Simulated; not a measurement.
# PbTe, r2SCAN: a self-consistent calculation at fixed positions

Program: an electronic-structure code (development build), plane waves with its own PAW datasets. The cell is a known structure type with other elements put in, then strained and with its atoms displaced. It was generated, and needn't be a real material.

## Input

Lengths are in Å, energies in eV and positions fractional. Keys for the starting density, mixing and convergence are left out.

```yaml
crystal:
  lattice:
    - [0.042624, 3.071224, 3.129103]
    - [3.160574, -0.102637, 3.274365]
    - [3.100775, 3.156686, -0.042838]
  atoms:
    - { symbol: Pb, position: [0.090281, 0.893402, 0.910765] }
    - { symbol: Te, position: [0.416687, 0.601073, 0.467802] }
kpoints:
  mp_grid: { grid: [5, 5, 5], shift: [0.0, 0.0, 0.0] }
magnetization:
  spin_polarized: false
scf:
  occupations: { method: fermi_dirac }
  lower_state_search: "off"
hamiltonian:
  pseudopotentials: { kind: paw }
  xc: r2scan
basis:
  ecutwfc: 500
```

## Result

- Free energy: -18914.0344 eV per cell, -9457.0172 eV per atom (its zero depends on the PAW datasets)
- Energy extrapolated to zero smearing: -18914.0340 eV per cell
- Valence electrons: 30
- k-points at the start of the run: 63
- Spin: not polarised

Electrons near each atom are the smooth valence density's integral over a sphere (radii in Å: Pb 1.40, Te 1.40). The spheres may overlap, only waves up to 11 Å⁻¹ are summed, and the values aren't ionic charges.

| Atom | Electrons |
|---|---|
| Pb 1 | 12.30 |
| Te 2 | 14.44 |

Long-wave Fourier components of the smooth valence density, as its integral over the cell times exp(-iG·r), in electrons:

| h k l | d, Å | Re | Im |
|---|---|---|---|
| 0 1 0 | 3.770 | -1.80 | 12.2 |
| 0 0 1 | 3.677 | -3.19 | 2.52 |
| 1 1 1 | 3.615 | -3.84 | 4.43 |
| 1 0 0 | 3.550 | -1.91 | -9.98 |
| 1 1 0 | 3.218 | 18.0 | -0.30 |
| 1 0 1 | 3.161 | 15.3 | 6.52 |
| 0 1 1 | 3.108 | 11.5 | 3.07 |
| 0 1 -1 | 2.324 | 10.3 | -4.77 |
| 1 2 1 | 2.272 | 7.24 | 1.45 |
| 1 -1 0 | 2.221 | 4.37 | 1.47 |
| 1 1 2 | 2.212 | 8.22 | 6.65 |
| 1 0 -1 | 2.200 | 8.54 | -2.36 |
| 2 1 1 | 2.192 | 10.5 | 4.35 |
| 1 2 0 | 1.982 | -1.26 | 7.02 |

This state isn't known to be the ground state.
